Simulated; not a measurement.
# Se2ErTl, LDA: a self-consistent calculation at fixed positions

Program: an electronic-structure code (development build), plane waves with its own PAW datasets. The cell is a known structure type with other elements put in, at an estimated volume. It was generated, and needn't be a real material.

## Input

Lengths are in Å, energies in eV and positions fractional. Keys for the starting density, mixing and convergence are left out.

```yaml
crystal:
  lattice:
    - [3.93319076, 0.0, 0.0]
    - [-1.96659538, 3.40624719, 0.0]
    - [0.0, -2.2708285, 7.44075779]
  atoms:
    - { symbol: Se, position: [0.2322, 0.4644, 0.6966] }
    - { symbol: Se, position: [0.7678, 0.5356, 0.3034] }
    - { symbol: Er, position: [0.5, 0.0, 0.5] }
    - { symbol: Tl, position: [0.0, 0.0, 0.0] }
kpoints:
  mp_grid: { grid: [5, 6, 3], shift: [0.0, 0.0, 0.0] }
magnetization:
  spin_polarized: false
scf:
  occupations: { method: fermi_dirac }
  lower_state_search: "off"
hamiltonian:
  pseudopotentials: { kind: paw }
  xc: lda
basis:
  ecutwfc: 420
```

## Result

- Free energy: -33779.7200 eV per cell, -8444.9300 eV per atom (its zero depends on the PAW datasets)
- Energy extrapolated to zero smearing: -33779.4618 eV per cell
- Valence electrons: 67
- k-points at the start of the run: 46
- Spin: not polarised

Electrons near each atom are the smooth valence density's integral over a sphere (radii in Å: Se 1.40, Er 1.40, Tl 1.40). The spheres may overlap, only waves up to 11 Å⁻¹ are summed, and the values aren't ionic charges.

| Atom | Electrons |
|---|---|
| Se 1 | 15.15 |
| Se 2 | 15.15 |
| Er 3 | 20.22 |
| Tl 4 | 11.21 |

Long-wave Fourier components of the smooth valence density, as its integral over the cell times exp(-iG·r), in electrons:

| h k l | d, Å | Re | Im |
|---|---|---|---|
| 0 0 1 | 7.441 | -18.6 | 0.00 |
| 0 0 2 | 3.720 | 5.46 | 0.00 |
| 1 0 0 | 3.367 | -5.19 | 0.00 |
| 1 -1 0 | 3.367 | -5.19 | 0.00 |
| 0 1 -1 | 3.367 | -5.19 | 0.00 |
| 0 1 0 | 3.258 | 0.39 | 0.00 |
| 1 0 -1 | 3.258 | 0.38 | 0.00 |
| 1 -1 1 | 3.258 | 0.38 | 0.00 |
| 0 1 -2 | 2.907 | 40.2 | 0.00 |
| 1 0 1 | 2.907 | 40.2 | 0.00 |
| 1 -1 -1 | 2.907 | 40.2 | 0.00 |
| 1 0 -2 | 2.708 | 3.42 | 0.00 |
| 1 -1 2 | 2.708 | 3.42 | 0.00 |
| 0 1 1 | 2.708 | 3.42 | 0.00 |

This state isn't known to be the ground state.
